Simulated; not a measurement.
# O4Au2Eu2, a composed functional: a self-consistent calculation at fixed positions

Program: an electronic-structure code (development build), plane waves with its own PAW datasets. The cell is a known structure type with other elements put in, at an estimated volume. It was generated, and needn't be a real material.

## Input

Lengths are in Å, energies in eV and positions fractional. Keys for the starting density, mixing and convergence are left out.

```yaml
crystal:
  lattice:
    - [4.08734, 0.0, 0.0]
    - [2.04367, -4.826484, 0.0]
    - [0.0, 0.0, -6.579386]
  atoms:
    - { symbol: O, position: [0.36364, 0.27272, 0.94763] }
    - { symbol: O, position: [0.63636, 0.72728, 0.44763] }
    - { symbol: O, position: [0.63636, 0.72728, 0.05237] }
    - { symbol: O, position: [0.36364, 0.27272, 0.55237] }
    - { symbol: Au, position: [0.78946, 0.42108, 0.75] }
    - { symbol: Au, position: [0.21054, 0.57892, 0.25] }
    - { symbol: Eu, position: [0.07593, 0.84814, 0.75] }
    - { symbol: Eu, position: [0.92407, 0.15186, 0.25] }
kpoints:
  mp_grid: { grid: [5, 4, 3], shift: [0.5, 0.5, 0.5] }
magnetization:
  spin_polarized: false
scf:
  occupations: { method: fermi_dirac }
  lower_state_search: "off"
hamiltonian:
  pseudopotentials: { kind: paw }
  xc:
    exchange: { pbe: { weight: 1.0, kappa: 0.563, mu: 0.2688 } }
    correlation: lda
basis:
  ecutwfc: 420
```

## Result

- Free energy: -46663.9804 eV per cell, -5832.9976 eV per atom (its zero depends on the PAW datasets)
- Energy extrapolated to zero smearing: -46663.5370 eV per cell
- Valence electrons: 96
- k-points at the start of the run: 20
- Spin: not polarised

Electrons near each atom are the smooth valence density's integral over a sphere (radii in Å: O 0.95, Au 1.40, Eu 1.40). The spheres may overlap, only waves up to 11 Å⁻¹ are summed, and the values aren't ionic charges.

| Atom | Electrons |
|---|---|
| O 1 | 5.45 |
| O 2 | 5.45 |
| O 3 | 5.45 |
| O 4 | 5.45 |
| Au 5 | 17.76 |
| Au 6 | 17.76 |
| Eu 7 | 14.66 |
| Eu 8 | 14.66 |

Long-wave Fourier components of the smooth valence density, as its integral over the cell times exp(-iG·r), in electrons:

| h k l | d, Å | Re | Im |
|---|---|---|---|
| 0 1 0 | 4.827 | -15.4 | 0.00 |
| 0 1 1 | 3.892 | 0.98 | 0.00 |
| 0 1 -1 | 3.892 | -0.98 | 0.00 |
| 1 0 0 | 3.764 | 13.7 | 0.00 |
| 1 1 0 | 3.764 | 13.7 | 0.00 |
| 0 0 2 | 3.290 | -31.0 | 0.00 |
| 1 0 1 | 3.267 | -10.3 | 0.00 |
| 1 0 -1 | 3.267 | 10.3 | 0.00 |
| 1 1 1 | 3.267 | 10.3 | 0.00 |
| 1 1 -1 | 3.267 | -10.3 | 0.00 |
| 0 1 2 | 2.718 | 6.80 | 0.00 |
| 0 1 -2 | 2.718 | 6.80 | 0.00 |
| 1 2 0 | 2.528 | 1.98 | 0.00 |
| 1 -1 0 | 2.528 | 1.98 | 0.00 |

A later search on this cell and these settings reached a state 7.7 meV per atom lower, so the state above isn't the ground state.
